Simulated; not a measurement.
# Co2O8N2, a composed functional: a self-consistent calculation at fixed positions

Program: an electronic-structure code (development build), plane waves with its own PAW datasets. The cell is a known structure type with other elements put in, then strained and with its atoms displaced. It was generated, and needn't be a real material.

## Input

Lengths are in Å, energies in eV and positions fractional. Keys for the starting density, mixing and convergence are left out.

```yaml
crystal:
  lattice:
    - [-3.199312, 3.205421, 2.837921]
    - [3.195643, -3.201149, 2.828887]
    - [3.198373, 3.20021, -2.833061]
  atoms:
    - { symbol: Co, position: [0.8921, 0.139232, 0.752889] }
    - { symbol: Co, position: [0.114943, 0.860846, 0.245449] }
    - { symbol: O, position: [0.644782, 0.193141, 0.421498] }
    - { symbol: O, position: [0.207138, 0.296964, 0.586252] }
    - { symbol: O, position: [0.274435, 0.208785, 0.073538] }
    - { symbol: O, position: [0.186393, 0.661239, 0.92957] }
    - { symbol: O, position: [0.365835, 0.810981, 0.568626] }
    - { symbol: O, position: [0.803702, 0.37612, 0.064788] }
    - { symbol: O, position: [0.719454, 0.794643, 0.927358] }
    - { symbol: O, position: [0.774495, 0.732443, 0.418548] }
    - { symbol: "N", position: [0.638089, 0.375584, 0.250009] }
    - { symbol: "N", position: [0.379558, 0.643591, 0.768995] }
kpoints:
  mp_grid: { grid: [4, 4, 4], shift: [0.5, 0.5, 0.5] }
magnetization:
  spin_polarized: false
scf:
  occupations: { method: fermi_dirac }
  lower_state_search: "off"
hamiltonian:
  pseudopotentials: { kind: paw }
  xc:
    exchange: { pbe: { weight: 1.0, kappa: 1.228, mu: 0.2237 } }
    correlation: { pbe: { weight: 1.0, beta: 0.0347 } }
basis:
  ecutwfc: 420
```

## Result

- Free energy: -15598.5567 eV per cell, -1299.8797 eV per atom (its zero depends on the PAW datasets)
- Energy extrapolated to zero smearing: -15598.3500 eV per cell
- Valence electrons: 92
- k-points at the start of the run: 32
- Spin: not polarised

Electrons near each atom are the smooth valence density's integral over a sphere (radii in Å: Co 1.39, O 0.95, N 1.02). The spheres may overlap, only waves up to 11 Å⁻¹ are summed, and the values aren't ionic charges.

| Atom | Electrons |
|---|---|
| Co 1 | 16.48 |
| Co 2 | 16.52 |
| O 3 | 5.57 |
| O 4 | 5.61 |
| O 5 | 5.54 |
| O 6 | 5.59 |
| O 7 | 5.53 |
| O 8 | 5.62 |
| O 9 | 5.63 |
| O 10 | 5.55 |
| N 11 | 5.05 |
| N 12 | 5.17 |

Long-wave Fourier components of the smooth valence density, as its integral over the cell times exp(-iG·r), in electrons:

| h k l | d, Å | Re | Im |
|---|---|---|---|
| 1 -1 0 | 4.526 | -1.60 | 0.44 |
| 0 0 1 | 4.525 | 1.61 | -0.04 |
| 1 0 0 | 4.247 | 14.1 | 0.21 |
| 1 0 -1 | 4.244 | 10.9 | -1.14 |
| 0 1 -1 | 4.241 | -14.1 | 0.59 |
| 0 1 0 | 4.238 | 11.3 | 1.16 |
| 1 -1 1 | 3.203 | -37.2 | -1.70 |
| 1 -1 -1 | 3.197 | 37.4 | -2.23 |
| 1 1 -1 | 2.833 | -3.51 | -0.30 |
| 2 -1 0 | 2.558 | -4.82 | 0.77 |
| 1 0 1 | 2.556 | -0.50 | 0.13 |
| 2 -1 -1 | 2.556 | 4.69 | -1.70 |
| 0 1 -2 | 2.555 | -1.50 | 0.10 |
| 1 -2 1 | 2.554 | -3.14 | 1.80 |

This state isn't known to be the ground state.
